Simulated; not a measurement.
# In2O6B2, a composed functional: a self-consistent calculation at fixed positions

Program: an electronic-structure code (development build), plane waves with its own PAW datasets. The cell is strained, with displaced atoms. It was generated, and needn't be a real material.

## Input

Lengths are in Å, energies in eV and positions fractional. Keys for the starting density, mixing and convergence are left out.

```yaml
crystal:
  lattice:
    - [2.497562, 4.309876, -0.00137]
    - [-2.492072, 4.306706, 0.002568]
    - [-2.498104, 1.435247, 5.311554]
  atoms:
    - { symbol: In, position: [0.022978, 0.985357, 0.010845] }
    - { symbol: In, position: [0.507058, 0.98454, 0.501518] }
    - { symbol: O, position: [0.950607, 0.800441, 0.732442] }
    - { symbol: O, position: [0.259077, 0.220298, 0.761845] }
    - { symbol: O, position: [0.525769, 0.51556, 0.752521] }
    - { symbol: O, position: [0.035953, 0.204009, 0.250443] }
    - { symbol: O, position: [0.769849, 0.771434, 0.261268] }
    - { symbol: O, position: [0.467224, 0.474607, 0.250667] }
    - { symbol: B, position: [0.238685, 0.523284, 0.736696] }
    - { symbol: B, position: [0.75246, 0.509424, 0.249082] }
kpoints:
  mp_grid: { grid: [4, 5, 4], shift: [0.5, 0.5, 0.5] }
magnetization:
  spin_polarized: false
scf:
  occupations: { method: fermi_dirac }
  lower_state_search: "off"
hamiltonian:
  pseudopotentials: { kind: paw }
  xc: { exchange: { pbe: 0.77, rpbe: 0.23 }, correlation: pbe }
basis:
  ecutwfc: 420
```

## Result

- Free energy: -14923.6557 eV per cell, -1492.3656 eV per atom (its zero depends on the PAW datasets)
- Energy extrapolated to zero smearing: -14923.6557 eV per cell
- Valence electrons: 68
- k-points at the start of the run: 40
- Spin: not polarised

Electrons near each atom are the smooth valence density's integral over a sphere (radii in Å: In 1.40, O 0.95, B 1.15). The spheres may overlap, only waves up to 11 Å⁻¹ are summed, and the values aren't ionic charges.

| Atom | Electrons |
|---|---|
| In 1 | 11.35 |
| In 2 | 11.46 |
| O 3 | 5.84 |
| O 4 | 5.82 |
| O 5 | 5.82 |
| O 6 | 5.79 |
| O 7 | 5.85 |
| O 8 | 5.76 |
| B 9 | 4.96 |
| B 10 | 4.45 |

Long-wave Fourier components of the smooth valence density, as the integral over the cell of the density times exp(-iG·r), in electrons:

| h k l | d, Å | Re | Im |
|---|---|---|---|
| 0 0 1 | 5.309 | -0.73 | -0.59 |
| 1 0 0 | 4.168 | 0.20 | -0.79 |
| 0 1 1 | 4.167 | -1.23 | -1.53 |
| 1 1 0 | 4.159 | 0.06 | 0.24 |
| 1 0 -1 | 3.800 | 8.30 | -0.71 |
| 0 1 0 | 3.792 | 9.05 | 1.64 |
| 1 1 1 | 3.790 | 9.43 | -1.55 |
| 0 1 2 | 2.929 | 22.6 | 0.30 |
| 1 0 1 | 2.926 | 20.9 | -3.54 |
| 1 1 -1 | 2.924 | 21.2 | -0.08 |
| 0 0 2 | 2.655 | -13.1 | -0.74 |
| 1 0 -2 | 2.566 | -0.28 | 0.95 |
| 1 1 2 | 2.562 | 0.77 | -3.29 |
| 0 1 -1 | 2.561 | 0.67 | -0.92 |

This state isn't known to be the ground state.
